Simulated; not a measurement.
# Ir4Si4F6AgSn, r2SCAN: a self-consistent calculation at fixed positions

Program: an electronic-structure code (development build), plane waves with its own PAW datasets. The cell is a stack of two films. It was generated, and needn't be a real material.

## Input

Lengths are in Å, energies in eV and positions fractional. Keys for the starting density, mixing and convergence are left out.

```yaml
crystal:
  lattice:
    - [6.034716, -0.026988, 0.001386]
    - [0.007832, 5.413784, -0.006346]
    - [0.001744, -0.00885, 7.5534]
  atoms:
    - { symbol: Ir, position: [0.69109, 0.538023, 0.137666] }
    - { symbol: Ir, position: [0.788462, 0.037337, 0.147572] }
    - { symbol: Ir, position: [0.268374, 0.545819, 0.347955] }
    - { symbol: Ir, position: [0.181842, 0.042175, 0.355081] }
    - { symbol: Si, position: [0.90438, 0.368696, 0.342338] }
    - { symbol: Si, position: [0.55082, 0.858381, 0.345815] }
    - { symbol: Si, position: [0.064239, 0.720565, 0.113788] }
    - { symbol: Si, position: [0.406428, 0.209483, 0.120357] }
    - { symbol: F, position: [0.477072, 0.177696, 0.735244] }
    - { symbol: F, position: [0.880897, 0.519216, 0.886128] }
    - { symbol: F, position: [0.618032, 0.690614, 0.54121] }
    - { symbol: F, position: [0.121992, 0.490197, 0.589455] }
    - { symbol: F, position: [0.35791, 0.639993, 0.863292] }
    - { symbol: F, position: [0.998898, 0.035862, 0.758739] }
    - { symbol: Ag, position: [0.679172, 0.835003, 0.82032] }
    - { symbol: Sn, position: [0.176458, 0.344142, 0.807146] }
kpoints:
  mp_grid: { grid: [3, 4, 3], shift: [0.5, 0.0, 0.0] }
magnetization:
  spin_polarized: false
scf:
  occupations: { method: fermi_dirac, width: 0.0291 }
  lower_state_search: "off"
hamiltonian:
  pseudopotentials: { kind: paw }
  xc: r2scan
basis:
  ecutwfc: 500
```

## Result

- Free energy: -68849.3164 eV per cell, -4303.0823 eV per atom (its zero depends on the PAW datasets)
- Energy extrapolated to zero smearing: -68849.3091 eV per cell
- Valence electrons: 159
- k-points at the start of the run: 19
- Spin: not polarised

Electrons near each atom are the smooth valence density's integral over a sphere (radii in Å: Ir 1.40, Si 1.40, F 0.96, Ag 1.40, Sn 1.40). The spheres may overlap, only waves up to 11 Å⁻¹ are summed, and the values aren't ionic charges.

| Atom | Electrons |
|---|---|
| Ir 1 | 16.29 |
| Ir 2 | 16.28 |
| Ir 3 | 16.26 |
| Ir 4 | 16.12 |
| Si 5 | 3.87 |
| Si 6 | 4.26 |
| Si 7 | 3.55 |
| Si 8 | 3.49 |
| F 9 | 6.71 |
| F 10 | 6.78 |
| F 11 | 6.76 |
| F 12 | 6.87 |
| F 13 | 6.77 |
| F 14 | 6.73 |
| Ag 15 | 18.06 |
| Sn 16 | 12.74 |

Long-wave Fourier components of the smooth valence density, as its integral over the cell times exp(-iG·r), in electrons:

| h k l | d, Å | Re | Im |
|---|---|---|---|
| 0 0 1 | 7.553 | 11.1 | -2.95 |
| 1 0 0 | 6.035 | 0.94 | 2.90 |
| 0 1 0 | 5.414 | -7.75 | 9.38 |
| 1 0 1 | 4.716 | -3.52 | 28.6 |
| 1 0 -1 | 4.714 | -0.78 | 33.4 |
| 0 1 -1 | 4.405 | 2.79 | 2.15 |
| 0 1 1 | 4.395 | -1.55 | 1.08 |
| 1 -1 0 | 4.036 | 23.7 | 28.6 |
| 1 1 0 | 4.024 | -16.3 | -0.74 |
| 0 0 2 | 3.777 | -34.5 | 19.8 |
| 1 -1 1 | 3.563 | -12.2 | 3.31 |
| 1 -1 -1 | 3.557 | 16.1 | -4.17 |
| 1 1 -1 | 3.553 | 3.36 | 31.6 |
| 1 1 1 | 3.549 | -7.33 | -26.0 |

This state isn't known to be the ground state.
